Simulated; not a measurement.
# RbSbF6As, LDA: a self-consistent calculation at fixed positions

Program: an electronic-structure code (development build), plane waves with its own PAW datasets. The cell is a crystal's, with a point defect. It was generated, and needn't be a real material.

## Input

Lengths are in Å, energies in eV and positions fractional. Keys for the starting density, mixing and convergence are left out.

```yaml
crystal:
  lattice:
    - [3.979414, 2.279572, 2.766043]
    - [-3.994112, 2.269274, 2.795671]
    - [-0.016268, -4.60547, 2.827775]
  atoms:
    - { symbol: Rb, position: [0.509201, 0.486181, 0.498669] }
    - { symbol: Sb, position: [0.999436, 0.0003, 0.997486] }
    - { symbol: F, position: [0.203569, 0.273791, 0.912808] }
    - { symbol: F, position: [0.911976, 0.196253, 0.286998] }
    - { symbol: F, position: [0.291088, 0.918451, 0.186637] }
    - { symbol: F, position: [0.800768, 0.720269, 0.097472] }
    - { symbol: F, position: [0.089725, 0.820576, 0.717842] }
    - { symbol: F, position: [0.731649, 0.076092, 0.813519] }
    - { symbol: As, position: [0.96137, 0.458073, 0.983244] }
kpoints:
  mp_grid: { grid: [4, 4, 4], shift: [0.0, 0.0, 0.5] }
magnetization:
  spin_polarized: false
scf:
  occupations: { method: fermi_dirac, width: 0.0416 }
  lower_state_search: "off"
hamiltonian:
  pseudopotentials: { kind: paw }
  xc: lda
basis:
  ecutwfc: 420
```

## Result

- Free energy: -19036.5588 eV per cell, -2115.1732 eV per atom (its zero depends on the PAW datasets)
- Energy extrapolated to zero smearing: -19036.5361 eV per cell
- Valence electrons: 81
- k-points at the start of the run: 32
- Spin: not polarised

Electrons near each atom are the smooth valence density's integral over a sphere (radii in Å: Rb 1.40, Sb 1.40, F 0.96, As 1.40). The spheres may overlap, only waves up to 11 Å⁻¹ are summed, and the values aren't ionic charges.

| Atom | Electrons |
|---|---|
| Rb 1 | 7.43 |
| Sb 2 | 15.02 |
| F 3 | 6.90 |
| F 4 | 6.73 |
| F 5 | 6.72 |
| F 6 | 6.85 |
| F 7 | 6.75 |
| F 8 | 6.83 |
| As 9 | 15.08 |

Long-wave Fourier components of the smooth valence density, as its integral over the cell times exp(-iG·r), in electrons:

| h k l | d, Å | Re | Im |
|---|---|---|---|
| 0 0 1 | 5.355 | 31.2 | 1.14 |
| 0 1 0 | 5.324 | 7.11 | -4.01 |
| 1 0 0 | 5.298 | 30.4 | 3.55 |
| 1 -1 0 | 3.987 | 5.09 | -0.28 |
| 1 0 -1 | 3.980 | 26.0 | 0.21 |
| 0 1 -1 | 3.971 | 5.05 | -2.33 |
| 0 1 1 | 3.606 | 6.87 | -2.53 |
| 1 0 1 | 3.583 | 26.6 | 4.02 |
| 1 1 0 | 3.560 | 6.81 | -5.99 |
| 1 -1 -1 | 3.208 | -0.03 | 0.85 |
| 1 -1 1 | 3.188 | 0.30 | 0.92 |
| 1 1 -1 | 3.167 | 0.51 | -5.43 |
| 1 1 1 | 2.796 | -26.7 | -4.20 |
| 0 0 2 | 2.678 | 8.22 | 2.27 |

This state isn't known to be the ground state.
